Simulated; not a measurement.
# Ge12Mn12Sc2, a composed functional +U: a self-consistent calculation at fixed positions

Program: an electronic-structure code (development build), plane waves with its own PAW datasets. The cell is a crystal's, with a point defect. It was generated, and needn't be a real material.

## Input

Lengths are in Å, energies in eV and positions fractional. Keys for the starting density, mixing and convergence are left out.

```yaml
crystal:
  lattice:
    - [7.851063, 4.611885, -0.029628]
    - [-2.592659, 4.569689, 0.084678]
    - [-0.089434, 0.101369, 8.238853]
  atoms:
    - { symbol: Ge, position: [0.002324, 0.994305, 0.165019] }
    - { symbol: Ge, position: [0.505214, 0.494228, 0.169803] }
    - { symbol: Ge, position: [0.999305, 0.995359, 0.840728] }
    - { symbol: Ge, position: [0.498045, 0.48829, 0.823423] }
    - { symbol: Mn, position: [0.251193, 0.767902, 0.24863] }
    - { symbol: Ge, position: [0.752479, 0.246431, 0.243188] }
    - { symbol: Mn, position: [0.241374, 0.251015, 0.243164] }
    - { symbol: Mn, position: [0.753377, 0.767632, 0.254524] }
    - { symbol: Mn, position: [0.000906, 0.485809, 0.251544] }
    - { symbol: Mn, position: [0.50218, 0.012099, 0.253528] }
    - { symbol: Mn, position: [0.997068, 0.501384, 0.754387] }
    - { symbol: Mn, position: [0.508912, 0.012456, 0.747353] }
    - { symbol: Mn, position: [0.245538, 0.242212, 0.759802] }
    - { symbol: Mn, position: [0.753038, 0.752639, 0.749345] }
    - { symbol: Mn, position: [0.249131, 0.750675, 0.74648] }
    - { symbol: Mn, position: [0.755214, 0.251784, 0.746903] }
    - { symbol: Sc, position: [0.996343, 0.008483, 0.48791] }
    - { symbol: Sc, position: [0.496368, 0.508944, 0.506628] }
    - { symbol: Ge, position: [0.16371, 0.477457, 0.998562] }
    - { symbol: Ge, position: [0.668836, 0.000695, 0.003905] }
    - { symbol: Ge, position: [0.329653, 0.998935, 0.011959] }
    - { symbol: Ge, position: [0.823496, 0.506418, 0.993693] }
    - { symbol: Ge, position: [0.164677, 0.497366, 0.498432] }
    - { symbol: Mn, position: [0.660742, 0.991151, 0.49666] }
    - { symbol: Ge, position: [0.337528, 0.993032, 0.51049] }
    - { symbol: Ge, position: [0.833341, 0.493863, 0.493005] }
kpoints:
  mp_grid: { grid: [2, 4, 3], shift: [0.5, 0.0, 0.5] }
magnetization:
  spin_polarized: false
scf:
  occupations: { method: fermi_dirac }
  lower_state_search: "off"
hamiltonian:
  pseudopotentials: { kind: paw }
  xc: { exchange: r2scan, correlation: pbe }
  hubbard: { projectors: atomic, sites: [{ species: Mn, l: d, u_eff: 3.68 }] }
basis:
  ecutwfc: 500
```

## Result

- Free energy: -102701.4911 eV per cell, -3950.0574 eV per atom (its zero depends on the PAW datasets)
- Energy extrapolated to zero smearing: -102701.2669 eV per cell
- Valence electrons: 370
- k-points at the start of the run: 12
- Spin: not polarised

Electrons near each atom are the smooth valence density's integral over a sphere (radii in Å: Ge 1.40, Mn 1.40, Sc 1.40). The spheres may overlap, only waves up to 11 Å⁻¹ are summed, and the values aren't ionic charges.

| Atom | Electrons |
|---|---|
| Ge 1 | 13.10 |
| Ge 2 | 12.96 |
| Ge 3 | 13.02 |
| Ge 4 | 12.99 |
| Mn 5 | 14.67 |
| Ge 6 | 13.34 |
| Mn 7 | 14.76 |
| Mn 8 | 14.79 |
| Mn 9 | 14.75 |
| Mn 10 | 14.75 |
| Mn 11 | 14.71 |
| Mn 12 | 14.68 |
| Mn 13 | 14.72 |
| Mn 14 | 14.70 |
| Mn 15 | 14.65 |
| Mn 16 | 14.71 |
| Sc 17 | 9.41 |
| Sc 18 | 9.46 |
| Ge 19 | 13.08 |
| Ge 20 | 13.10 |
| Ge 21 | 13.08 |
| Ge 22 | 13.11 |
| Ge 23 | 13.16 |
| Mn 24 | 14.55 |
| Ge 25 | 13.19 |
| Ge 26 | 13.21 |

Eigenvalues of the Hubbard occupation matrices (for one spin):

- Mn 5 3d: 0.23 0.34 0.86 0.89 0.91
- Mn 7 3d: 0.29 0.33 0.82 0.89 0.92
- Mn 8 3d: 0.31 0.39 0.82 0.88 0.89
- Mn 9 3d: 0.30 0.33 0.85 0.88 0.91
- Mn 10 3d: 0.31 0.33 0.83 0.88 0.91
- Mn 11 3d: 0.27 0.32 0.83 0.90 0.92
- Mn 12 3d: 0.26 0.33 0.83 0.89 0.91
- Mn 13 3d: 0.30 0.33 0.86 0.87 0.90
- Mn 14 3d: 0.26 0.31 0.81 0.90 0.92
- Mn 15 3d: 0.25 0.29 0.86 0.90 0.91
- Mn 16 3d: 0.29 0.31 0.82 0.89 0.92
- Mn 24 3d: 0.12 0.17 0.90 0.91 0.95

Long-wave Fourier components of the smooth valence density, as its integral over the cell times exp(-iG·r), in electrons:

| h k l | d, Å | Re | Im |
|---|---|---|---|
| 1 0 0 | 9.104 | 1.22 | 1.61 |
| 0 0 1 | 8.236 | 5.83 | -0.07 |
| 1 0 -1 | 6.128 | 4.60 | -0.49 |
| 1 0 1 | 6.087 | 2.14 | -3.05 |
| 0 1 0 | 5.251 | 5.05 | -3.30 |
| 1 1 0 | 4.579 | -36.8 | -0.16 |
| 2 0 0 | 4.552 | -33.2 | -3.47 |
| 1 -1 0 | 4.519 | -31.5 | 1.29 |
| 0 1 1 | 4.494 | 0.04 | -8.32 |
| 0 1 -1 | 4.364 | -0.16 | 0.33 |
| 0 0 2 | 4.118 | -62.2 | -0.68 |
| 1 1 1 | 4.045 | 5.04 | 1.34 |
| 1 -1 -1 | 4.015 | 9.39 | -2.88 |
| 2 0 -1 | 3.996 | 4.80 | -0.14 |

A later search on this cell and these settings reached a state 2.4 meV per atom lower, so the state above isn't the ground state.
